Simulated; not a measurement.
# CdRb2Se2O6, a composed functional: a self-consistent calculation at fixed positions

Program: an electronic-structure code (development build), plane waves with its own PAW datasets. The cell is strained, with displaced atoms. It was generated, and needn't be a real material.

## Input

Lengths are in Å, energies in eV and positions fractional. Keys for the starting density, mixing and convergence are left out.

```yaml
crystal:
  lattice:
    - [5.945658, 0.013442, 0.185981]
    - [-2.961188, 4.915269, -0.083951]
    - [-2.756903, 1.645843, 6.540696]
  atoms:
    - { symbol: Cd, position: [0.001705, 0.999923, 0.986507] }
    - { symbol: Rb, position: [0.825942, 0.188709, 0.419919] }
    - { symbol: Rb, position: [0.189018, 0.815189, 0.578814] }
    - { symbol: Se, position: [0.623009, 0.36429, 0.893111] }
    - { symbol: Se, position: [0.376253, 0.605792, 0.118604] }
    - { symbol: O, position: [0.732942, 0.251898, 0.75501] }
    - { symbol: O, position: [0.758374, 0.739046, 0.778774] }
    - { symbol: O, position: [0.28998, 0.249696, 0.782186] }
    - { symbol: O, position: [0.252023, 0.725624, 0.238785] }
    - { symbol: O, position: [0.712884, 0.732352, 0.221566] }
    - { symbol: O, position: [0.247067, 0.296708, 0.222157] }
kpoints:
  mp_grid: { grid: [4, 4, 3], shift: [0.5, 0.5, 0.5] }
magnetization:
  spin_polarized: false
scf:
  occupations: { method: fermi_dirac }
  lower_state_search: "off"
hamiltonian:
  pseudopotentials: { kind: paw }
  xc:
    exchange: { pbe: { weight: 1.0, kappa: 1.242, mu: 0.1845 } }
    correlation: pbesol
basis:
  ecutwfc: 420
```

## Result

- Free energy: -29074.6597 eV per cell, -2643.1509 eV per atom (its zero depends on the PAW datasets)
- Energy extrapolated to zero smearing: -29074.6597 eV per cell
- Valence electrons: 106
- k-points at the start of the run: 24
- Spin: not polarised

Electrons near each atom are the smooth valence density's integral over a sphere (radii in Å: Cd 1.40, Rb 1.40, Se 1.40, O 0.95). The spheres may overlap, only waves up to 11 Å⁻¹ are summed, and the values aren't ionic charges.

| Atom | Electrons |
|---|---|
| Cd 1 | 18.67 |
| Rb 2 | 7.47 |
| Rb 3 | 7.47 |
| Se 4 | 16.15 |
| Se 5 | 17.35 |
| O 6 | 5.63 |
| O 7 | 5.66 |
| O 8 | 5.72 |
| O 9 | 5.65 |
| O 10 | 5.71 |
| O 11 | 6.00 |

Long-wave Fourier components of the smooth valence density, as its integral over the cell times exp(-iG·r), in electrons:

| h k l | d, Å | Re | Im |
|---|---|---|---|
| 0 0 1 | 6.621 | 31.6 | 0.62 |
| 1 0 0 | 5.002 | 0.32 | -0.50 |
| 1 -1 -1 | 4.855 | 0.84 | -0.77 |
| 0 1 0 | 4.774 | -0.88 | -1.56 |
| 1 -1 0 | 4.617 | 19.3 | 0.61 |
| 1 0 -1 | 4.433 | 14.8 | -1.04 |
| 0 1 1 | 4.416 | 14.4 | 3.99 |
| 1 0 1 | 3.659 | -18.5 | 1.18 |
| 0 1 -1 | 3.490 | -17.4 | -6.36 |
| 1 -1 -2 | 3.460 | -15.2 | -3.45 |
| 0 0 2 | 3.310 | -4.46 | 2.08 |
| 1 -1 1 | 3.210 | 45.1 | -1.03 |
| 0 1 2 | 3.096 | 38.1 | 3.04 |
| 1 0 -2 | 3.051 | 37.1 | -2.00 |

This state isn't known to be the ground state.
